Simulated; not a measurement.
# HfCo, PBE: a self-consistent calculation at fixed positions

Program: an electronic-structure code (development build), plane waves with its own PAW datasets. The cell is strained, with displaced atoms. It was generated, and needn't be a real material.

## Input

Lengths are in Å, energies in eV and positions fractional. Keys for the starting density, mixing and convergence are left out.

```yaml
crystal:
  lattice:
    - [3.125407, -0.000531, 0.000699]
    - [-0.000531, 3.125659, 0.000125]
    - [0.000699, 0.000125, 3.126486]
  atoms:
    - { symbol: Hf, position: [0.48288, 0.548302, 0.464946] }
    - { symbol: Co, position: [0.990017, 0.002697, 0.928916] }
kpoints:
  mp_grid: { grid: [6, 6, 6], shift: [0.0, 0.0, 0.0] }
magnetization:
  spin_polarized: false
scf:
  occupations: { method: fermi_dirac }
  lower_state_search: "off"
hamiltonian:
  pseudopotentials: { kind: paw }
  xc: pbe
basis:
  ecutwfc: 420
```

## Result

- Free energy: -20848.2151 eV per cell, -10424.1075 eV per atom (its zero depends on the PAW datasets)
- Energy extrapolated to zero smearing: -20848.1920 eV per cell
- Valence electrons: 43
- k-points at the start of the run: 112
- Spin: not polarised

Electrons near each atom are the smooth valence density's integral over a sphere (radii in Å: Hf 1.40, Co 1.39). The spheres may overlap, only waves up to 11 Å⁻¹ are summed, and the values aren't ionic charges.

| Atom | Electrons |
|---|---|
| Hf 1 | 24.14 |
| Co 2 | 16.97 |

Long-wave Fourier components of the smooth valence density, as its integral over the cell times exp(-iG·r), in electrons:

| h k l | d, Å | Re | Im |
|---|---|---|---|
| 0 0 1 | 3.127 | -5.78 | 1.70 |
| 0 1 0 | 3.126 | -4.12 | 5.15 |
| 1 0 0 | 3.125 | -4.86 | -1.11 |
| 1 0 1 | 2.211 | 21.8 | 9.41 |
| 0 1 1 | 2.211 | 22.9 | 3.21 |
| 1 -1 0 | 2.211 | 22.7 | 6.21 |
| 0 1 -1 | 2.210 | 21.0 | -11.4 |
| 1 0 -1 | 2.210 | 23.0 | -5.41 |
| 1 1 0 | 2.210 | 23.6 | -2.15 |
| 1 -1 1 | 1.805 | -1.17 | -1.97 |
| 1 1 1 | 1.805 | -3.08 | 3.80 |
| 1 -1 -1 | 1.805 | -2.44 | -5.10 |
| 1 1 -1 | 1.804 | -1.83 | 0.95 |
| 0 0 2 | 1.563 | 12.3 | 9.40 |

This state isn't known to be the ground state.
